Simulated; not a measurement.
# F6Mn2, r2SCAN with spin-orbit coupling: a self-consistent calculation at fixed positions

Program: an electronic-structure code (development build), plane waves with its own PAW datasets. The cell is a known structure type with other elements put in, at an estimated volume. It was generated, and needn't be a real material.

## Input

Lengths are in Å, energies in eV and positions fractional. Keys for the starting density, mixing and convergence are left out.

```yaml
crystal:
  lattice:
    - [2.257512, -1.61503, -4.082938]
    - [0.0, 2.775722, -4.082938]
    - [3.14115, 1.61503, 4.082938]
  atoms:
    - { symbol: F, position: [0.917, 0.583, 0.75] }
    - { symbol: F, position: [0.25, 0.917, 0.75] }
    - { symbol: F, position: [0.583, 0.25, 0.75] }
    - { symbol: F, position: [0.083, 0.417, 0.25] }
    - { symbol: F, position: [0.75, 0.083, 0.25] }
    - { symbol: F, position: [0.417, 0.75, 0.25] }
    - { symbol: Mn, position: [0.0, 0.0, 0.0], spin: 4.5, spin_axis: [0.58184, 0.29915, 0.75629] }
    - { symbol: Mn, position: [0.5, 0.5, 0.5], spin: 4.5, spin_axis: [0.58184, 0.29915, 0.75629] }
kpoints:
  mp_grid: { grid: [5, 5, 4], shift: [0.5, 0.5, 0.0] }
magnetization:
  noncollinear: true
  spin_orbit: true
scf:
  occupations: { method: fermi_dirac }
hamiltonian:
  pseudopotentials: { kind: paw_fr }
  xc: r2scan
basis:
  ecutwfc: 500
```

## Result

- Free energy: -12668.5171 eV per cell, -1583.5646 eV per atom (its zero depends on the PAW datasets)
- Energy extrapolated to zero smearing: -12668.4798 eV per cell
- Valence electrons: 72
- k-points at the start of the run: 51
- Spin: spinor wavefunctions
- Total spin moment of the cell: about (4.7, 2.4, 6.0) μB

Electrons near each atom are the smooth valence density's integral over a sphere (radii in Å: F 0.96, Mn 1.40). The spheres may overlap, only waves up to 11 Å⁻¹ are summed, and the values aren't ionic charges. The spin moments are the program's own, under a smooth weight round each atom that overlaps its neighbours', so an atom can show some of a neighbour's spin and they needn't add up to the total.

| Atom | Electrons | Spin moment (x, y, z), μB |
|---|---|---|
| F 1 | 6.71 | 0.17, 0.09, 0.22 |
| F 2 | 6.71 | 0.17, 0.09, 0.22 |
| F 3 | 6.71 | 0.17, 0.09, 0.22 |
| F 4 | 6.71 | 0.17, 0.09, 0.22 |
| F 5 | 6.71 | 0.17, 0.09, 0.22 |
| F 6 | 6.71 | 0.17, 0.09, 0.22 |
| Mn 7 | 14.40 | 2.12, 1.09, 2.76 |
| Mn 8 | 14.40 | 2.12, 1.09, 2.76 |

Long-wave Fourier components of the smooth valence density, as its integral over the cell times exp(-iG·r), in electrons:

| h k l | d, Å | Re | Im |
|---|---|---|---|
| 1 0 -1 | 3.631 | 22.1 | 0.00 |
| 1 1 0 | 3.631 | 22.1 | 0.00 |
| 0 1 -1 | 3.631 | 22.1 | 0.00 |
| 1 0 1 | 2.680 | 18.9 | 0.00 |
| 1 1 -2 | 2.680 | 18.9 | 0.00 |
| 0 1 1 | 2.680 | 18.9 | 0.00 |
| 2 1 -1 | 2.469 | 3.45 | 0.00 |
| 1 -1 0 | 2.469 | 3.45 | 0.00 |
| 1 2 -1 | 2.469 | 3.45 | 0.00 |
| 0 0 2 | 2.292 | -10.4 | 0.00 |
| 2 1 0 | 2.174 | -22.6 | 0.00 |
| 1 -1 1 | 2.174 | 22.6 | 0.00 |
| 2 1 -2 | 2.174 | 22.6 | 0.00 |
| 1 -1 -1 | 2.174 | -22.6 | 0.00 |

This state isn't known to be the ground state.
